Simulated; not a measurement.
# RbSmS2, r2SCAN: a self-consistent calculation at fixed positions

Program: an electronic-structure code (development build), plane waves with its own PAW datasets. The cell is a known structure type with other elements put in, at an estimated volume. It was generated, and needn't be a real material.

## Input

Lengths are in Å, energies in eV and positions fractional. Keys for the starting density, mixing and convergence are left out.

```yaml
crystal:
  lattice:
    - [2.123688, 3.678332, 0.0]
    - [-2.123688, 3.678332, 0.0]
    - [0.0, -2.452221, 7.526315]
  atoms:
    - { symbol: Rb, position: [0.0, 0.0, 0.0] }
    - { symbol: Sm, position: [0.5, 0.5, 0.5] }
    - { symbol: S, position: [0.2352, 0.2352, 0.7056] }
    - { symbol: S, position: [0.7648, 0.7648, 0.2944] }
kpoints:
  mp_grid: { grid: [5, 5, 3], shift: [0.5, 0.5, 0.0] }
magnetization:
  spin_polarized: false
scf:
  occupations: { method: fermi_dirac }
hamiltonian:
  pseudopotentials: { kind: paw }
  xc: r2scan
basis:
  ecutwfc: 500
```

## Result

- Free energy: -13350.7327 eV per cell, -3337.6832 eV per atom (its zero depends on the PAW datasets)
- Energy extrapolated to zero smearing: -13350.6186 eV per cell
- Valence electrons: 37
- k-points at the start of the run: 38 (the crystal's symmetry wasn't imposed)
- Spin: not polarised

Electrons near each atom are the smooth valence density's integral over a sphere (radii in Å: Rb 1.40, Sm 1.40, S 1.32). The spheres may overlap, only waves up to 11 Å⁻¹ are summed, and the values aren't ionic charges.

| Atom | Electrons |
|---|---|
| Rb 1 | 7.49 |
| Sm 2 | 13.51 |
| S 3 | 5.34 |
| S 4 | 5.34 |

Long-wave Fourier components of the smooth valence density, as its integral over the cell times exp(-iG·r), in electrons:

| h k l | d, Å | Re | Im |
|---|---|---|---|
| 0 0 1 | 7.526 | -9.35 | 0.00 |
| 0 0 2 | 3.763 | 9.38 | 0.00 |
| 0 1 0 | 3.631 | -4.22 | 0.00 |
| 1 0 0 | 3.631 | -4.22 | 0.00 |
| 1 1 -1 | 3.631 | -4.22 | 0.00 |
| 0 1 -1 | 3.497 | 8.11 | 0.00 |
| 1 0 -1 | 3.497 | 8.09 | 0.00 |
| 1 1 0 | 3.497 | 8.11 | 0.00 |
| 0 1 1 | 3.082 | 18.4 | 0.00 |
| 1 0 1 | 3.082 | 18.4 | 0.00 |
| 1 1 -2 | 3.082 | 18.4 | 0.00 |
| 0 1 -2 | 2.852 | -2.11 | 0.00 |
| 1 0 -2 | 2.852 | -2.10 | 0.00 |
| 1 1 1 | 2.852 | -2.11 | 0.00 |

This state isn't known to be the ground state.
